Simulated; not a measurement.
# Ti6Ga4, a composed functional: a self-consistent calculation at fixed positions

Program: an electronic-structure code (development build), plane waves with its own PAW datasets. The cell is a known structure type with other elements put in, at an estimated volume. It was generated, and needn't be a real material.

## Input

Lengths are in Å, energies in eV and positions fractional. Keys for the starting density, mixing and convergence are left out.

```yaml
crystal:
  lattice:
    - [3.652583, 3.573051, 0.0]
    - [3.652583, -3.573051, 0.0]
    - [2.322942, 0.0, -6.906463]
  atoms:
    - { symbol: Ti, position: [0.1745, 0.8255, 0.75] }
    - { symbol: Ti, position: [0.8255, 0.1745, 0.25] }
    - { symbol: Ti, position: [0.3346, 0.255, 0.9704] }
    - { symbol: Ti, position: [0.745, 0.6654, 0.5296] }
    - { symbol: Ti, position: [0.6654, 0.745, 0.0296] }
    - { symbol: Ti, position: [0.255, 0.3346, 0.4704] }
    - { symbol: Ga, position: [0.6953, 0.1181, 0.6597] }
    - { symbol: Ga, position: [0.8819, 0.3047, 0.8403] }
    - { symbol: Ga, position: [0.3047, 0.8819, 0.3403] }
    - { symbol: Ga, position: [0.1181, 0.6953, 0.1597] }
kpoints:
  mp_grid: { grid: [2, 2, 2], shift: [0, 0, 0] }
magnetization:
  spin_polarized: false
scf:
  occupations: { method: fermi_dirac, width: 0.0198 }
hamiltonian:
  pseudopotentials: { kind: paw }
  xc: { preset: r2scan0, exx: 0.325 }
basis:
  ecutwfc: 500
```

## Result

The hybrid ran on the mesh above. Its free energy and density were then corrected to a 4×4×3 mesh, by adding the change that an r2SCAN run showed between the two meshes.

- Free energy: -30171.2956 eV per cell, -3017.1296 eV per atom (its zero depends on the PAW datasets)
- Valence electrons: 124
- k-points at the start of the run: 6
- Spin: not polarised

Electrons near each atom are the smooth valence density's integral over a sphere (radii in Å: Ti 1.40, Ga 1.40). The spheres may overlap, only waves up to 11 Å⁻¹ are summed, and the values aren't ionic charges.

| Atom | Electrons |
|---|---|
| Ti 1 | 10.54 |
| Ti 2 | 10.54 |
| Ti 3 | 10.59 |
| Ti 4 | 10.59 |
| Ti 5 | 10.59 |
| Ti 6 | 10.59 |
| Ga 7 | 12.47 |
| Ga 8 | 12.47 |
| Ga 9 | 12.47 |
| Ga 10 | 12.47 |

Long-wave Fourier components of the smooth valence density, as its integral over the cell times exp(-iG·r), in electrons:

| h k l | d, Å | Re | Im |
|---|---|---|---|
| 0 1 0 | 4.973 | 7.34 | 0.00 |
| 1 0 0 | 4.973 | 7.34 | 0.00 |
| 0 1 1 | 4.561 | 9.81 | 0.00 |
| 1 0 1 | 4.561 | -9.81 | 0.00 |
| 0 1 -1 | 3.658 | -17.0 | 0.00 |
| 1 0 -1 | 3.658 | 17.0 | 0.00 |
| 1 -1 0 | 3.573 | -16.1 | 0.00 |
| 1 1 0 | 3.462 | 4.20 | 0.00 |
| 0 0 2 | 3.453 | -2.76 | 0.00 |
| 0 1 2 | 3.200 | -2.97 | 0.00 |
| 1 0 2 | 3.200 | -2.97 | 0.00 |
| 1 -1 1 | 3.174 | 0.13 | 0.00 |
| 1 -1 -1 | 3.174 | -0.13 | 0.00 |
| 1 1 2 | 2.962 | -17.7 | 0.00 |

This state isn't known to be the ground state.
